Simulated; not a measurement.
# Sc2Ru4, LDA: a self-consistent calculation at fixed positions

Program: an electronic-structure code (development build), plane waves with its own PAW datasets. The cell is a known structure type with other elements put in, at an estimated volume. It was generated, and needn't be a real material.

## Input

Lengths are in Å, energies in eV and positions fractional. Keys for the starting density, mixing and convergence are left out.

```yaml
crystal:
  lattice:
    - [0.0, 3.54337045, 3.54337045]
    - [3.54337045, 0.0, 3.54337045]
    - [3.54337045, 3.54337045, 0.0]
  atoms:
    - { symbol: Sc, position: [0.0, 0.0, 0.0] }
    - { symbol: Sc, position: [0.25, 0.25, 0.25] }
    - { symbol: Ru, position: [0.625, 0.625, 0.625] }
    - { symbol: Ru, position: [0.125, 0.625, 0.625] }
    - { symbol: Ru, position: [0.625, 0.625, 0.125] }
    - { symbol: Ru, position: [0.625, 0.125, 0.625] }
kpoints:
  mp_grid: { grid: [5, 5, 5], shift: [0.0, 0.0, 0.0] }
magnetization:
  spin_polarized: false
scf:
  occupations: { method: fermi_dirac }
  lower_state_search: "off"
hamiltonian:
  pseudopotentials: { kind: paw }
  xc: lda
basis:
  ecutwfc: 420
```

## Result

- Free energy: -27213.1440 eV per cell, -4535.5240 eV per atom (its zero depends on the PAW datasets)
- Energy extrapolated to zero smearing: -27213.0575 eV per cell
- Valence electrons: 86
- k-points at the start of the run: 10
- Spin: not polarised

Electrons near each atom are the smooth valence density's integral over a sphere (radii in Å: Sc 1.40, Ru 1.40). The spheres may overlap, only waves up to 11 Å⁻¹ are summed, and the values aren't ionic charges.

| Atom | Electrons |
|---|---|
| Sc 1 | 9.80 |
| Sc 2 | 9.80 |
| Ru 3 | 15.67 |
| Ru 4 | 15.67 |
| Ru 5 | 15.67 |
| Ru 6 | 15.67 |

Long-wave Fourier components of the smooth valence density, as the integral over the cell of the density times exp(-iG·r), in electrons:

| h k l | d, Å | Re | Im |
|---|---|---|---|
| 0 0 1 | 4.091 | -9.09 | 9.09 |
| 0 1 0 | 4.091 | -9.09 | 9.09 |
| 1 0 0 | 4.091 | -9.09 | 9.09 |
| 1 1 1 | 4.091 | -9.09 | -9.09 |
| 0 1 -1 | 2.506 | 10.5 | 0.00 |
| 1 0 -1 | 2.506 | 10.5 | 0.00 |
| 1 1 2 | 2.506 | 10.5 | 0.00 |
| 1 -1 0 | 2.506 | 10.5 | 0.00 |
| 1 2 1 | 2.506 | 10.5 | 0.00 |
| 2 1 1 | 2.506 | 10.5 | 0.00 |
| 0 1 2 | 2.137 | 13.5 | 13.5 |
| 0 2 1 | 2.137 | 13.5 | 13.5 |
| 1 0 2 | 2.137 | 13.5 | 13.5 |
| 1 1 -1 | 2.137 | 13.5 | -13.5 |

This state isn't known to be the ground state.
